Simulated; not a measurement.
# RbBr, r2SCAN: a self-consistent calculation at fixed positions

Program: an electronic-structure code (development build), plane waves with its own PAW datasets. The cell is a known structure type with other elements put in, then strained and with its atoms displaced. It was generated, and needn't be a real material.

## Input

Lengths are in Å, energies in eV and positions fractional. Keys for the starting density, mixing and convergence are left out.

```yaml
crystal:
  lattice:
    - [0.052735, 3.62977, 3.563712]
    - [3.652441, 0.006771, 3.609676]
    - [3.650174, 3.673468, 0.009037]
  atoms:
    - { symbol: Rb, position: [0.988582, 0.014751, 0.002312] }
    - { symbol: Br, position: [0.524294, 0.497468, 0.484936] }
kpoints:
  mp_grid: { grid: [5, 4, 4], shift: [0.5, 0.5, 0.0] }
magnetization:
  spin_polarized: false
scf:
  occupations: { method: fermi_dirac }
  lower_state_search: "off"
hamiltonian:
  pseudopotentials: { kind: paw }
  xc: r2scan
basis:
  ecutwfc: 500
```

## Result

- Free energy: -6074.7698 eV per cell, -3037.3849 eV per atom (its zero depends on the PAW datasets)
- Energy extrapolated to zero smearing: -6074.7698 eV per cell
- Valence electrons: 16
- k-points at the start of the run: 40
- Spin: not polarised

Electrons near each atom are the smooth valence density's integral over a sphere (radii in Å: Rb 1.40, Br 1.40). The spheres may overlap, only waves up to 11 Å⁻¹ are summed, and the values aren't ionic charges.

| Atom | Electrons |
|---|---|
| Rb 1 | 7.44 |
| Br 2 | 6.09 |

Long-wave Fourier components of the smooth valence density, as its integral over the cell times exp(-iG·r), in electrons:

| h k l | d, Å | Re | Im |
|---|---|---|---|
| 1 1 1 | 4.204 | 1.15 | -0.01 |
| 0 1 0 | 4.194 | 1.12 | -0.61 |
| 0 0 1 | 4.189 | 1.17 | -0.52 |
| 1 0 0 | 4.123 | 1.20 | 1.10 |
| 1 0 1 | 3.648 | 9.12 | 0.06 |
| 0 1 1 | 3.624 | 9.01 | -0.11 |
| 1 1 0 | 3.582 | 8.91 | -0.64 |
| 1 1 2 | 2.589 | 5.38 | -0.06 |
| 0 1 -1 | 2.569 | 5.28 | -0.42 |
| 1 2 1 | 2.567 | 5.27 | -0.47 |
| 1 -1 0 | 2.553 | 5.16 | 0.21 |
| 2 1 1 | 2.543 | 5.14 | -0.26 |
| 1 0 -1 | 2.528 | 5.05 | -0.19 |
| 1 0 2 | 2.206 | 1.26 | 0.06 |

This state isn't known to be the ground state.
